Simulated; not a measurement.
# AuCs2Br6, r2SCAN: a self-consistent calculation at fixed positions

Program: an electronic-structure code (development build), plane waves with its own PAW datasets. The cell is a known structure type with other elements put in, then strained and with its atoms displaced. It was generated, and needn't be a real material.

## Input

Lengths are in Å, energies in eV and positions fractional. Keys for the starting density, mixing and convergence are left out.

```yaml
crystal:
  lattice:
    - [-0.073038, 4.904162, 4.972323]
    - [4.873524, -0.047815, 4.947099]
    - [4.969321, 4.974736, -0.143612]
  atoms:
    - { symbol: Au, position: [0.992325, 0.00999, 0.980574] }
    - { symbol: Cs, position: [0.227682, 0.293708, 0.235005] }
    - { symbol: Cs, position: [0.7388, 0.731799, 0.765696] }
    - { symbol: Br, position: [0.805597, 0.222494, 0.254467] }
    - { symbol: Br, position: [0.268687, 0.732557, 0.256561] }
    - { symbol: Br, position: [0.235553, 0.756497, 0.729814] }
    - { symbol: Br, position: [0.79424, 0.189833, 0.784243] }
    - { symbol: Br, position: [0.266497, 0.225293, 0.744355] }
    - { symbol: Br, position: [0.773611, 0.76518, 0.220079] }
kpoints:
  mp_grid: { grid: [3, 3, 3], shift: [0.5, 0.0, 0.0] }
magnetization:
  spin_polarized: true
scf:
  occupations: { method: fermi_dirac, width: 0.0325 }
hamiltonian:
  pseudopotentials: { kind: paw }
  xc: r2scan
basis:
  ecutwfc: 500
```

## Result

- Free energy: -41296.4781 eV per cell, -4588.4976 eV per atom (its zero depends on the PAW datasets)
- Energy extrapolated to zero smearing: -41296.4727 eV per cell
- Valence electrons: 79
- k-points at the start of the run: 14
- Spin: collinear, with every site's spin moment under 0.01 μB

Electrons near each atom are the smooth valence density's integral over a sphere (radii in Å: Au 1.40, Cs 1.40, Br 1.40). The spheres may overlap, only waves up to 11 Å⁻¹ are summed, and the values aren't ionic charges.

| Atom | Electrons |
|---|---|
| Au 1 | 18.64 |
| Cs 2 | 6.74 |
| Cs 3 | 6.73 |
| Br 4 | 6.20 |
| Br 5 | 6.10 |
| Br 6 | 6.16 |
| Br 7 | 7.11 |
| Br 8 | 6.16 |
| Br 9 | 6.26 |

Long-wave Fourier components of the smooth valence density, as its integral over the cell times exp(-iG·r), in electrons:

| h k l | d, Å | Re | Im |
|---|---|---|---|
| 0 0 1 | 5.873 | 18.4 | 1.83 |
| 1 0 0 | 5.764 | 20.2 | 0.18 |
| 0 1 0 | 5.726 | 17.7 | -0.28 |
| 1 1 1 | 5.654 | 16.0 | 1.65 |
| 1 1 0 | 5.028 | 14.3 | 0.28 |
| 1 0 1 | 4.962 | 14.1 | 3.76 |
| 0 1 1 | 4.956 | 13.9 | 3.28 |
| 1 0 -1 | 3.591 | 14.0 | 2.48 |
| 0 1 -1 | 3.574 | 13.8 | -4.98 |
| 1 1 2 | 3.514 | 13.4 | 5.37 |
| 1 -1 0 | 3.500 | 14.2 | 6.15 |
| 2 1 1 | 3.491 | 12.9 | 4.89 |
| 1 2 1 | 3.472 | 13.0 | 0.61 |
| 1 1 -1 | 3.075 | 9.86 | -1.24 |

This state isn't known to be the ground state.
